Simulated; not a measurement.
# Zn5Sr, a composed functional: a self-consistent calculation at fixed positions

Program: an electronic-structure code (development build), plane waves with its own PAW datasets. The cell is a known structure type with other elements put in, at an estimated volume. It was generated, and needn't be a real material.

## Input

Lengths are in Å, energies in eV and positions fractional. Keys for the starting density, mixing and convergence are left out.

```yaml
crystal:
  lattice:
    - [2.742397, 4.749971, 0.0]
    - [-2.742397, 4.749971, 0.0]
    - [0.0, 0.0, 4.35394]
  atoms:
    - { symbol: Zn, position: [0.3333, 0.3334, 0.0] }
    - { symbol: Zn, position: [0.6666, 0.6667, 0.0] }
    - { symbol: Sr, position: [0.0, 0.0, 0.0] }
    - { symbol: Zn, position: [0.5, 0.5, 0.5] }
    - { symbol: Zn, position: [0.5, 0.0, 0.5] }
    - { symbol: Zn, position: [0.0, 0.5, 0.5] }
kpoints:
  mp_grid: { grid: [2, 2, 3], shift: [0, 0, 0] }
magnetization:
  spin_polarized: false
scf:
  occupations: { method: cold, width: 0.1332 }
hamiltonian:
  pseudopotentials: { kind: paw }
  xc:
    exchange: pbe
    correlation: pbe
    exx: { coeff: 0.395, omega: 0.281 }
basis:
  ecutwfc: 420
```

## Result

The hybrid ran on the mesh above. Its free energy and density were then corrected to a 4×4×4 mesh, by adding the change that a PBE run showed between the two meshes.

- Free energy: -20144.1741 eV per cell, -3357.3624 eV per atom (its zero depends on the PAW datasets)
- Valence electrons: 70
- k-points at the start of the run: 6
- Spin: not polarised

Electrons near each atom are the smooth valence density's integral over a sphere (radii in Å: Zn 1.40, Sr 1.40). The spheres may overlap, only waves up to 11 Å⁻¹ are summed, and the values aren't ionic charges.

| Atom | Electrons |
|---|---|
| Zn 1 | 11.35 |
| Zn 2 | 11.35 |
| Sr 3 | 8.09 |
| Zn 4 | 11.30 |
| Zn 5 | 11.30 |
| Zn 6 | 11.30 |

Long-wave Fourier components of the smooth valence density, as its integral over the cell times exp(-iG·r), in electrons:

| h k l | d, Å | Re | Im |
|---|---|---|---|
| 1 1 0 | 4.750 | -13.5 | 0.00 |
| 0 1 0 | 4.750 | -13.5 | 0.00 |
| 1 0 0 | 4.750 | -13.5 | 0.00 |
| 0 0 1 | 4.354 | -3.46 | 0.00 |
| 1 1 1 | 3.210 | 4.97 | 0.00 |
| 1 1 -1 | 3.210 | 4.97 | 0.00 |
| 0 1 1 | 3.210 | 4.96 | 0.00 |
| 0 1 -1 | 3.210 | 4.96 | 0.00 |
| 1 0 1 | 3.210 | 4.96 | 0.00 |
| 1 0 -1 | 3.210 | 4.96 | 0.00 |
| 1 2 0 | 2.742 | 12.0 | -0.01 |
| 2 1 0 | 2.742 | 12.0 | 0.01 |
| 1 -1 0 | 2.742 | 12.0 | 0.01 |
| 2 2 0 | 2.375 | 17.9 | 0.00 |

This state isn't known to be the ground state.
